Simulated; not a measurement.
# NiAg2O2, a composed functional: a self-consistent calculation at fixed positions

Program: an electronic-structure code (development build), plane waves with its own PAW datasets. The cell is strained, with displaced atoms. It was generated, and needn't be a real material.

## Input

Lengths are in Å, energies in eV and positions fractional. Keys for the starting density, mixing and convergence are left out.

```yaml
crystal:
  lattice:
    - [2.848701, -0.052845, -0.054999]
    - [-1.470116, 2.51882, 0.005699]
    - [-1.590517, 0.788148, 8.179291]
  atoms:
    - { symbol: Ni, position: [0.97129, 0.938381, 0.989337] }
    - { symbol: Ag, position: [0.209285, 0.851174, 0.607836] }
    - { symbol: Ag, position: [0.683982, 0.161911, 0.342491] }
    - { symbol: O, position: [0.483119, 0.702127, 0.16123] }
    - { symbol: O, position: [0.699237, 0.353003, 0.879716] }
kpoints:
  mp_grid: { grid: [7, 7, 3], shift: [0.5, 0.0, 0.5] }
magnetization:
  spin_polarized: false
scf:
  occupations: { method: fermi_dirac, width: 0.0191 }
  lower_state_search: "off"
hamiltonian:
  pseudopotentials: { kind: paw }
  xc:
    exchange: { pbe: { weight: 1.0, kappa: 1.022, mu: 0.1523 } }
    correlation: pbesol
basis:
  ecutwfc: 420
```

## Result

- Free energy: -22037.0240 eV per cell, -4407.4048 eV per atom (its zero depends on the PAW datasets)
- Energy extrapolated to zero smearing: -22037.0223 eV per cell
- Valence electrons: 68
- k-points at the start of the run: 74
- Spin: not polarised

Electrons near each atom are the smooth valence density's integral over a sphere (radii in Å: Ni 1.38, Ag 1.40, O 0.95). The spheres may overlap, only waves up to 11 Å⁻¹ are summed, and the values aren't ionic charges.

| Atom | Electrons |
|---|---|
| Ni 1 | 18.46 |
| Ag 2 | 18.10 |
| Ag 3 | 18.41 |
| O 4 | 5.64 |
| O 5 | 5.66 |

Long-wave Fourier components of the smooth valence density, as the integral over the cell of the density times exp(-iG·r), in electrons:

| h k l | d, Å | Re | Im |
|---|---|---|---|
| 0 0 1 | 8.154 | 0.67 | -3.52 |
| 0 0 2 | 4.077 | 10.4 | 1.63 |
| 0 0 3 | 2.718 | 22.4 | 13.7 |
| 1 -1 -1 | 2.505 | 9.91 | -0.43 |
| 0 1 0 | 2.483 | 19.9 | 4.69 |
| 1 -1 0 | 2.449 | -6.71 | -8.67 |
| 0 1 1 | 2.432 | -7.08 | 1.98 |
| 1 0 0 | 2.410 | 5.37 | 4.73 |
| 1 0 -1 | 2.405 | -2.20 | -1.14 |
| 1 -1 -2 | 2.344 | 16.1 | -2.25 |
| 0 1 -1 | 2.322 | 8.74 | 3.07 |
| 1 0 1 | 2.228 | 19.2 | 14.2 |
| 1 0 -2 | 2.215 | 35.2 | -0.65 |
| 1 -1 1 | 2.212 | 30.4 | 5.48 |

This state isn't known to be the ground state. Spin polarisation was switched off, and a magnetic state may lie much lower.
